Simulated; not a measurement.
# Nd8Co4Si, a composed functional: a self-consistent calculation at fixed positions

Program: an electronic-structure code (development build), plane waves with its own PAW datasets. The system is an isolated atom, molecule or cluster in a periodic box.

## Input

Lengths are in Å, energies in eV and positions fractional. Keys for the starting density, mixing and convergence are left out.

```yaml
crystal:
  lattice:
    - [17.634267, 0.0, 0.0]
    - [0.0, 18.103023, 0.0]
    - [0.0, 0.0, 17.756909]
  atoms:
    - { symbol: Nd, position: [0.334592668, 0.424460575, 0.541336714] }
    - { symbol: Co, position: [0.430645882, 0.447962875, 0.407035207] }
    - { symbol: Nd, position: [0.495930821, 0.32592878, 0.485060558] }
    - { symbol: Nd, position: [0.340427194, 0.577466645, 0.447351388] }
    - { symbol: Co, position: [0.428481656, 0.552231604, 0.590587907] }
    - { symbol: Nd, position: [0.495803603, 0.428524812, 0.667718272] }
    - { symbol: Nd, position: [0.49699164, 0.572560276, 0.332281728] }
    - { symbol: Nd, position: [0.662480774, 0.419362223, 0.545536866] }
    - { symbol: Co, position: [0.564956728, 0.447108614, 0.410111266] }
    - { symbol: Nd, position: [0.502145672, 0.67407122, 0.514414374] }
    - { symbol: Nd, position: [0.665407332, 0.570333129, 0.461101504] }
    - { symbol: Co, position: [0.563605574, 0.552333707, 0.587478129] }
    - { symbol: Si, position: [0.504184239, 0.498433077, 0.500196171] }
kpoints:
  mp_grid: { grid: [1, 1, 1], shift: [0.0, 0.0, 0.0] }
magnetization:
  spin_polarized: false
scf:
  occupations: { method: fermi_dirac }
  lower_state_search: "off"
hamiltonian:
  pseudopotentials: { kind: paw }
  xc:
    exchange: { pbe: { weight: 1.0, kappa: 0.828, mu: 0.2501 } }
    correlation: { pbe: { weight: 1.0, beta: 0.0355 } }
basis:
  ecutwfc: 420
```

## Result

- Free energy: -80268.5213 eV per cell, -6174.5016 eV per atom (its zero depends on the PAW datasets)
- Energy extrapolated to zero smearing: -80265.8016 eV per cell
- Valence electrons: 184
- k-points at the start of the run: 1
- Spin: not polarised

Electrons near each atom are the smooth valence density's integral over a sphere (radii in Å: Nd 1.40, Co 1.39, Si 1.40). The spheres may overlap, only waves up to 11 Å⁻¹ are summed, and the values aren't ionic charges.

| Atom | Electrons |
|---|---|
| Nd 1 | 11.57 |
| Co 2 | 16.66 |
| Nd 3 | 11.56 |
| Nd 4 | 11.59 |
| Co 5 | 16.60 |
| Nd 6 | 11.53 |
| Nd 7 | 11.54 |
| Nd 8 | 11.59 |
| Co 9 | 16.74 |
| Nd 10 | 11.56 |
| Nd 11 | 11.59 |
| Co 12 | 16.79 |
| Si 13 | 4.03 |

Long-wave Fourier components of the smooth valence density, as its integral over the cell times exp(-iG·r), in electrons:

| h k l | d, Å | Re | Im |
|---|---|---|---|
| 0 1 0 | 18.103 | -153 | -0.63 |
| 0 0 1 | 17.757 | -154 | -0.85 |
| 1 0 0 | 17.634 | -148 | -1.74 |
| 0 1 1 | 12.677 | 129 | 1.38 |
| 0 1 -1 | 12.677 | 124 | -0.19 |
| 1 1 0 | 12.632 | 122 | 1.71 |
| 1 -1 0 | 12.632 | 122 | 1.25 |
| 1 0 1 | 12.512 | 120 | 1.62 |
| 1 0 -1 | 12.512 | 122 | 0.18 |
| 1 1 1 | 10.293 | -98.3 | -1.80 |
| 1 1 -1 | 10.293 | -98.5 | -0.04 |
| 1 -1 1 | 10.293 | -97.1 | -0.91 |
| 1 -1 -1 | 10.293 | -99.4 | -0.14 |
| 0 2 0 | 9.052 | 86.0 | 0.79 |

This state isn't known to be the ground state.
